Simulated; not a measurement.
# ThRh3, a composed functional: a self-consistent calculation at fixed positions

Program: an electronic-structure code (development build), plane waves with its own PAW datasets. The cell is a known structure type with other elements put in, at an estimated volume. It was generated, and needn't be a real material.

## Input

Lengths are in Å, energies in eV and positions fractional. Keys for the starting density, mixing and convergence are left out.

```yaml
crystal:
  lattice:
    - [4.13337323, 0.0, 0.0]
    - [0.0, 4.13337323, 0.0]
    - [0.0, 0.0, 4.13337323]
  atoms:
    - { symbol: Th, position: [0.0, 0.0, 0.0] }
    - { symbol: Rh, position: [0.0, 0.5, 0.5] }
    - { symbol: Rh, position: [0.5, 0.0, 0.5] }
    - { symbol: Rh, position: [0.5, 0.5, 0.0] }
kpoints:
  mp_grid: { grid: [4, 4, 4], shift: [0.0, 0.0, 0.0] }
magnetization:
  spin_polarized: false
scf:
  occupations: { method: fermi_dirac }
  lower_state_search: "off"
hamiltonian:
  pseudopotentials: { kind: paw }
  xc: { exchange: rpw86, correlation: pbe }
basis:
  ecutwfc: 420
```

## Result

- Free energy: -32673.3453 eV per cell, -8168.3363 eV per atom (its zero depends on the PAW datasets)
- Energy extrapolated to zero smearing: -32673.2911 eV per cell
- Valence electrons: 63
- k-points at the start of the run: 10
- Spin: not polarised

Electrons near each atom are the smooth valence density's integral over a sphere (radii in Å: Th 1.40, Rh 1.40). The spheres may overlap, only waves up to 11 Å⁻¹ are summed, and the values aren't ionic charges.

| Atom | Electrons |
|---|---|
| Th 1 | 8.81 |
| Rh 2 | 16.32 |
| Rh 3 | 16.32 |
| Rh 4 | 16.32 |

Long-wave Fourier components of the smooth valence density, as its integral over the cell times exp(-iG·r), in electrons:

| h k l | d, Å | Re | Im |
|---|---|---|---|
| 0 0 1 | 4.133 | -6.80 | 0.00 |
| 0 1 0 | 4.133 | -6.80 | 0.00 |
| 1 0 0 | 4.133 | -6.80 | 0.00 |
| 0 1 1 | 2.923 | -6.85 | 0.00 |
| 0 1 -1 | 2.923 | -6.85 | 0.00 |
| 1 0 1 | 2.923 | -6.85 | 0.00 |
| 1 0 -1 | 2.923 | -6.85 | 0.00 |
| 1 1 0 | 2.923 | -6.85 | 0.00 |
| 1 -1 0 | 2.923 | -6.85 | 0.00 |
| 1 1 1 | 2.386 | 27.6 | 0.00 |
| 1 1 -1 | 2.386 | 27.6 | 0.00 |
| 1 -1 1 | 2.386 | 27.6 | 0.00 |
| 1 -1 -1 | 2.386 | 27.6 | 0.00 |
| 0 0 2 | 2.067 | 22.2 | 0.00 |

This state isn't known to be the ground state.
